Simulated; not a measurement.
# NiMn3Ge, r2SCAN: a self-consistent calculation at fixed positions

Program: an electronic-structure code (development build), plane waves with its own PAW datasets. The cell is a known structure type with other elements put in, at an estimated volume. It was generated, and needn't be a real material.

## Input

Lengths are in Å, energies in eV and positions fractional. Keys for the starting density, mixing and convergence are left out.

```yaml
crystal:
  lattice:
    - [4.081706, 0.0, 0.0]
    - [0.0, 4.081706, 0.0]
    - [0.0, 0.0, 4.081706]
  atoms:
    - { symbol: Ni, position: [0.0, 0.0, 0.0] }
    - { symbol: Mn, position: [0.0, 0.5, 0.5] }
    - { symbol: Mn, position: [0.5, 0.0, 0.5] }
    - { symbol: Mn, position: [0.5, 0.5, 0.0] }
    - { symbol: Ge, position: [0.5, 0.5, 0.5] }
kpoints:
  mp_grid: { grid: [5, 5, 5], shift: [0.0, 0.0, 0.0] }
magnetization:
  spin_polarized: false
scf:
  occupations: { method: fermi_dirac, width: 0.0137 }
  lower_state_search: "off"
hamiltonian:
  pseudopotentials: { kind: paw }
  xc: r2scan
basis:
  ecutwfc: 500
```

## Result

- Free energy: -21850.0231 eV per cell, -4370.0046 eV per atom (its zero depends on the PAW datasets)
- Energy extrapolated to zero smearing: -21850.0177 eV per cell
- Valence electrons: 77
- k-points at the start of the run: 10
- Spin: not polarised

Electrons near each atom are the smooth valence density's integral over a sphere (radii in Å: Ni 1.38, Mn 1.40, Ge 1.40). The spheres may overlap, only waves up to 11 Å⁻¹ are summed, and the values aren't ionic charges.

| Atom | Electrons |
|---|---|
| Ni 1 | 17.21 |
| Mn 2 | 15.02 |
| Mn 3 | 15.02 |
| Mn 4 | 15.02 |
| Ge 5 | 15.53 |

Long-wave Fourier components of the smooth valence density, as its integral over the cell times exp(-iG·r), in electrons:

| h k l | d, Å | Re | Im |
|---|---|---|---|
| 0 0 1 | 4.082 | -8.09 | 0.00 |
| 0 1 0 | 4.082 | -8.09 | 0.00 |
| 1 0 0 | 4.082 | -8.09 | 0.00 |
| 0 1 1 | 2.886 | 12.7 | 0.00 |
| 0 1 -1 | 2.886 | 12.7 | 0.00 |
| 1 0 1 | 2.886 | 12.7 | 0.00 |
| 1 0 -1 | 2.886 | 12.7 | 0.00 |
| 1 1 0 | 2.886 | 12.7 | 0.00 |
| 1 -1 0 | 2.886 | 12.7 | 0.00 |
| 1 1 1 | 2.357 | 29.6 | 0.00 |
| 1 1 -1 | 2.357 | 29.6 | 0.00 |
| 1 -1 1 | 2.357 | 29.6 | 0.00 |
| 1 -1 -1 | 2.357 | 29.6 | 0.00 |
| 0 0 2 | 2.041 | 41.0 | 0.00 |

This state isn't known to be the ground state.
